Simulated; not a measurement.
# CrKF3, B3LYP: a self-consistent calculation at fixed positions

Program: an electronic-structure code (development build), plane waves with its own PAW datasets. The cell is a known structure type with other elements put in, at an estimated volume. It was generated, and needn't be a real material.

## Input

Lengths are in Å, energies in eV and positions fractional. Keys for the starting density, mixing and convergence are left out.

```yaml
crystal:
  lattice:
    - [-2.95060771, 0.0, 2.96251979]
    - [0.0, -4.11334451, 0.0]
    - [2.95060771, 0.0, 2.96251979]
  atoms:
    - { symbol: Cr, position: [0.0, 0.0, 0.0], spin: 3.0 }
    - { symbol: K, position: [0.517, 0.5, 0.517] }
    - { symbol: F, position: [0.021, 0.5, 0.021] }
    - { symbol: F, position: [0.031, 0.0, 0.539] }
    - { symbol: F, position: [0.539, 0.0, 0.031] }
kpoints:
  mp_grid: { grid: [4, 5, 4], shift: [0, 0, 0] }
magnetization:
  spin_polarized: true
scf:
  occupations: { method: fermi_dirac, width: 0.0759 }
hamiltonian:
  pseudopotentials: { kind: paw }
  xc: b3lyp
basis:
  ecutwfc: 420
```

## Result

- Free energy: -7364.9792 eV per cell, -1472.9958 eV per atom (its zero depends on the PAW datasets)
- Energy extrapolated to zero smearing: -7364.9792 eV per cell
- Valence electrons: 44
- k-points at the start of the run: 21
- Spin: collinear
- Total spin moment of the cell: about 4.0 μB

Electrons near each atom are the smooth valence density's integral over a sphere (radii in Å: Cr 1.40, K 1.40, F 0.96). The spheres may overlap, only waves up to 11 Å⁻¹ are summed, and the values aren't ionic charges. The spin moments are the program's own, from other spheres that don't overlap.

| Atom | Electrons | Spin moment, μB |
|---|---|---|
| Cr 1 | 13.48 | 3.08 |
| K 2 | 7.81 | 0.00 |
| F 3 | 6.76 | 0.02 |
| F 4 | 6.78 | 0.07 |
| F 5 | 6.78 | 0.07 |

Long-wave Fourier components of the smooth valence density, as its integral over the cell times exp(-iG·r), in electrons:

| h k l | d, Å | Re | Im |
|---|---|---|---|
| 0 0 1 | 4.181 | 10.9 | 0.16 |
| 1 0 0 | 4.181 | 10.9 | 0.16 |
| 0 1 0 | 4.113 | 11.0 | 0.00 |
| 1 0 1 | 2.962 | 9.45 | 2.21 |
| 1 0 -1 | 2.951 | 8.70 | 0.00 |
| 0 1 1 | 2.932 | 8.83 | 0.47 |
| 0 1 -1 | 2.932 | 8.83 | -0.47 |
| 1 1 0 | 2.932 | 8.83 | 0.47 |
| 1 -1 0 | 2.932 | 8.83 | 0.47 |
| 1 1 1 | 2.404 | -9.11 | 6.18 |
| 1 -1 1 | 2.404 | -9.11 | 6.18 |
| 1 1 -1 | 2.398 | -10.2 | 0.00 |
| 1 -1 -1 | 2.398 | -10.2 | 0.00 |
| 0 0 2 | 2.091 | 21.8 | -5.36 |

This state isn't known to be the ground state. A hybrid can settle in a wrong state on a partly filled d or f shell, so these values are doubtful.
